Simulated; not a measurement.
# Zn2Pb2Ba2Si2Se2Zr2, r2SCAN: a self-consistent calculation at fixed positions

Program: an electronic-structure code (development build), plane waves with its own PAW datasets. The cell is a stack of two films. It was generated, and needn't be a real material.

## Input

Lengths are in Å, energies in eV and positions fractional. Keys for the starting density, mixing and convergence are left out.

```yaml
crystal:
  lattice:
    - [10.171295, 0.189907, -0.003854]
    - [-0.645133, -4.065699, -0.024778]
    - [-0.003404, 0.05103, 8.507257]
  atoms:
    - { symbol: Zn, position: [0.14065, 0.671086, 0.471554] }
    - { symbol: Zn, position: [0.604406, 0.415004, 0.3747] }
    - { symbol: Pb, position: [0.550332, 0.890197, 0.196513] }
    - { symbol: Pb, position: [0.025884, 0.619026, 0.101732] }
    - { symbol: Ba, position: [0.295262, 0.243238, 0.141279] }
    - { symbol: Ba, position: [0.873223, 0.0298, 0.429772] }
    - { symbol: Si, position: [0.131043, 0.555792, 0.864268] }
    - { symbol: Si, position: [0.126997, 0.059682, 0.702724] }
    - { symbol: Se, position: [0.739531, 0.521507, 0.705157] }
    - { symbol: Se, position: [0.510233, 0.052498, 0.837538] }
    - { symbol: Zr, position: [0.39371, 0.546859, 0.706631] }
    - { symbol: Zr, position: [0.866744, 0.042119, 0.852118] }
kpoints:
  mp_grid: { grid: [2, 5, 2], shift: [0.5, 0.0, 0.0] }
magnetization:
  spin_polarized: false
scf:
  occupations: { method: fermi_dirac }
  lower_state_search: "off"
hamiltonian:
  pseudopotentials: { kind: paw }
  xc: r2scan
basis:
  ecutwfc: 500
```

## Result

- Free energy: -63048.5365 eV per cell, -5254.0447 eV per atom (its zero depends on the PAW datasets)
- Energy extrapolated to zero smearing: -63048.3993 eV per cell
- Valence electrons: 136
- k-points at the start of the run: 10
- Spin: not polarised

Electrons near each atom are the smooth valence density's integral over a sphere (radii in Å: Zn 1.40, Pb 1.40, Ba 1.40, Si 1.40, Se 1.40, Zr 1.40). The spheres may overlap, only waves up to 11 Å⁻¹ are summed, and the values aren't ionic charges.

| Atom | Electrons |
|---|---|
| Zn 1 | 11.05 |
| Zn 2 | 11.18 |
| Pb 3 | 12.17 |
| Pb 4 | 12.29 |
| Ba 5 | 7.41 |
| Ba 6 | 7.37 |
| Si 7 | 3.52 |
| Si 8 | 3.26 |
| Se 9 | 15.11 |
| Se 10 | 15.17 |
| Zr 11 | 9.84 |
| Zr 12 | 9.80 |

Long-wave Fourier components of the smooth valence density, as its integral over the cell times exp(-iG·r), in electrons:

| h k l | d, Å | Re | Im |
|---|---|---|---|
| 1 0 0 | 10.016 | -10.3 | 10.4 |
| 0 0 1 | 8.507 | 1.49 | 12.3 |
| 1 0 -1 | 6.493 | 7.07 | -0.71 |
| 1 0 1 | 6.475 | -10.2 | -8.32 |
| 2 0 0 | 5.008 | 15.2 | -11.5 |
| 2 0 -1 | 4.321 | 35.6 | 21.8 |
| 2 0 1 | 4.310 | -1.73 | -1.39 |
| 0 0 2 | 4.253 | -21.6 | 5.36 |
| 0 1 0 | 4.053 | -7.73 | 8.05 |
| 1 -1 0 | 4.009 | -13.1 | -7.86 |
| 1 0 -2 | 3.919 | 38.1 | -6.56 |
| 1 0 2 | 3.911 | 15.4 | -21.1 |
| 0 1 -1 | 3.676 | 12.0 | -2.98 |
| 1 -1 1 | 3.642 | -6.15 | 9.33 |

This state isn't known to be the ground state.
